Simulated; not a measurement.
# Pb2W2O8, r2SCAN: a self-consistent calculation at fixed positions

Program: an electronic-structure code (development build), plane waves with its own PAW datasets. The cell is a slab in vacuum. It was generated, and needn't be a real material.

## Input

Lengths are in Å, energies in eV and positions fractional. Keys for the starting density, mixing and convergence are left out.

```yaml
crystal:
  lattice:
    - [5.439013, 0.0, 0.0]
    - [-0.01398, -5.428711, 0.0]
    - [0.0, 0.0, 22.23480331]
  atoms:
    - { symbol: Pb, position: [0.318787, 0.921115, 0.38228357] }
    - { symbol: Pb, position: [0.358723, 0.378485, 0.52273502] }
    - { symbol: W, position: [0.816472, 0.400849, 0.39370075] }
    - { symbol: W, position: [0.826042, 0.891285, 0.52188863] }
    - { symbol: O, position: [0.116838, 0.281736, 0.43243661] }
    - { symbol: O, position: [0.98414, 0.14772, 0.57056838] }
    - { symbol: O, position: [0.59857, 0.570081, 0.43095996] }
    - { symbol: O, position: [0.696768, 0.642163, 0.56584646] }
    - { symbol: O, position: [0.568834, 0.050368, 0.47827514] }
    - { symbol: O, position: [0.188003, 0.652377, 0.61553032] }
    - { symbol: O, position: [0.028528, 0.749913, 0.46701234] }
    - { symbol: O, position: [0.492238, 0.146012, 0.61771643] }
kpoints:
  mp_grid: { grid: [4, 4, 1], shift: [0.0, 0.5, 0.0] }
magnetization:
  spin_polarized: false
scf:
  occupations: { method: fermi_dirac }
  lower_state_search: "off"
hamiltonian:
  pseudopotentials: { kind: paw }
  xc: r2scan
efield:
  axis: 3
  dipole_correction: true
basis:
  ecutwfc: 500
```

## Result

- Free energy: -49167.6694 eV per cell, -4097.3058 eV per atom (its zero depends on the PAW datasets)
- Energy extrapolated to zero smearing: -49167.4130 eV per cell
- Valence electrons: 104
- k-points at the start of the run: 8
- Spin: not polarised

Electrons near each atom are the smooth valence density's integral over a sphere (radii in Å: Pb 1.40, W 1.40, O 0.95). The spheres may overlap, only waves up to 11 Å⁻¹ are summed, and the values aren't ionic charges.

| Atom | Electrons |
|---|---|
| Pb 1 | 11.71 |
| Pb 2 | 11.74 |
| W 3 | 12.74 |
| W 4 | 13.19 |
| O 5 | 5.62 |
| O 6 | 5.50 |
| O 7 | 5.80 |
| O 8 | 5.64 |
| O 9 | 5.69 |
| O 10 | 5.13 |
| O 11 | 5.73 |
| O 12 | 5.15 |

Long-wave Fourier components of the smooth valence density, as the integral over the cell of the density times exp(-iG·r), in electrons:

| h k l | d, Å | Re | Im |
|---|---|---|---|
| 0 0 1 | 22.235 | -90.6 | -7.85 |
| 0 0 2 | 11.117 | 57.1 | 10.8 |
| 0 0 3 | 7.412 | -19.2 | -7.41 |
| 0 0 4 | 5.559 | -7.63 | 0.14 |
| 1 0 0 | 5.439 | -1.71 | 2.54 |
| 0 1 0 | 5.429 | 0.40 | -1.17 |
| 1 0 1 | 5.283 | 1.54 | -4.65 |
| 1 0 -1 | 5.283 | 0.34 | -2.87 |
| 0 1 1 | 5.274 | -0.70 | 1.97 |
| 0 1 -1 | 5.274 | 0.25 | -0.15 |
| 1 0 2 | 4.886 | 0.18 | 7.65 |
| 1 0 -2 | 4.886 | 1.25 | 5.16 |
| 0 1 2 | 4.878 | 1.13 | -2.53 |
| 0 1 -2 | 4.878 | -0.89 | 2.31 |

This state isn't known to be the ground state.
